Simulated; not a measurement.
# FeO2Ag, r2SCAN0: a self-consistent calculation at fixed positions

Program: an electronic-structure code (development build), plane waves with its own PAW datasets. The cell is a known structure type with other elements put in, at an estimated volume. It was generated, and needn't be a real material.

## Input

Lengths are in Å, energies in eV and positions fractional. Keys for the starting density, mixing and convergence are left out.

```yaml
crystal:
  lattice:
    - [2.95196, 0.0, 0.0]
    - [-1.47598, 2.556477, 0.0]
    - [0.0, -1.704315, 6.101707]
  atoms:
    - { symbol: Fe, position: [0.5, 0.0, 0.5], spin: 4.0 }
    - { symbol: O, position: [0.1119, 0.2238, 0.3357] }
    - { symbol: O, position: [0.8881, 0.7762, 0.6643] }
    - { symbol: Ag, position: [0.0, 0.0, 0.0] }
kpoints:
  mp_grid: { grid: [7, 7, 3], shift: [0, 0, 0] }
magnetization:
  spin_polarized: true
scf:
  occupations: { method: fermi_dirac }
hamiltonian:
  pseudopotentials: { kind: paw }
  xc: r2scan0
basis:
  ecutwfc: 500
```

## Result

- Free energy: -13223.4788 eV per cell, -3305.8697 eV per atom (its zero depends on the PAW datasets)
- Energy extrapolated to zero smearing: -13223.4788 eV per cell
- Valence electrons: 47
- k-points at the start of the run: 44
- Spin: collinear
- Total spin moment of the cell: about 5.0 μB

Electrons near each atom are the smooth valence density's integral over a sphere (radii in Å: Fe 1.40, O 0.95, Ag 1.40). The spheres may overlap, only waves up to 11 Å⁻¹ are summed, and the values aren't ionic charges. The spin moments are the program's own, from other spheres that don't overlap.

| Atom | Electrons | Spin moment, μB |
|---|---|---|
| Fe 1 | 16.08 | 4.08 |
| O 2 | 5.85 | 0.29 |
| O 3 | 5.85 | 0.29 |
| Ag 4 | 18.24 | 0.02 |

Long-wave Fourier components of the smooth valence density, as its integral over the cell times exp(-iG·r), in electrons:

| h k l | d, Å | Re | Im |
|---|---|---|---|
| 0 0 1 | 6.102 | -3.13 | 0.00 |
| 0 0 2 | 3.051 | 19.7 | 0.00 |
| 0 1 -1 | 2.532 | 7.03 | 0.00 |
| 1 0 0 | 2.532 | 7.03 | 0.00 |
| 1 -1 0 | 2.532 | 7.03 | 0.00 |
| 0 1 0 | 2.462 | 21.8 | 0.00 |
| 1 0 -1 | 2.462 | 21.8 | 0.00 |
| 1 -1 1 | 2.462 | 21.8 | 0.00 |
| 0 1 -2 | 2.232 | 12.2 | 0.00 |
| 1 0 1 | 2.232 | 12.2 | 0.00 |
| 1 -1 -1 | 2.232 | 12.2 | 0.00 |
| 1 0 -2 | 2.096 | -5.79 | 0.00 |
| 1 -1 2 | 2.096 | -5.79 | 0.00 |
| 0 1 1 | 2.096 | -5.79 | 0.00 |

This state isn't known to be the ground state. A hybrid can settle in a wrong state on a partly filled d or f shell, so these values are doubtful.
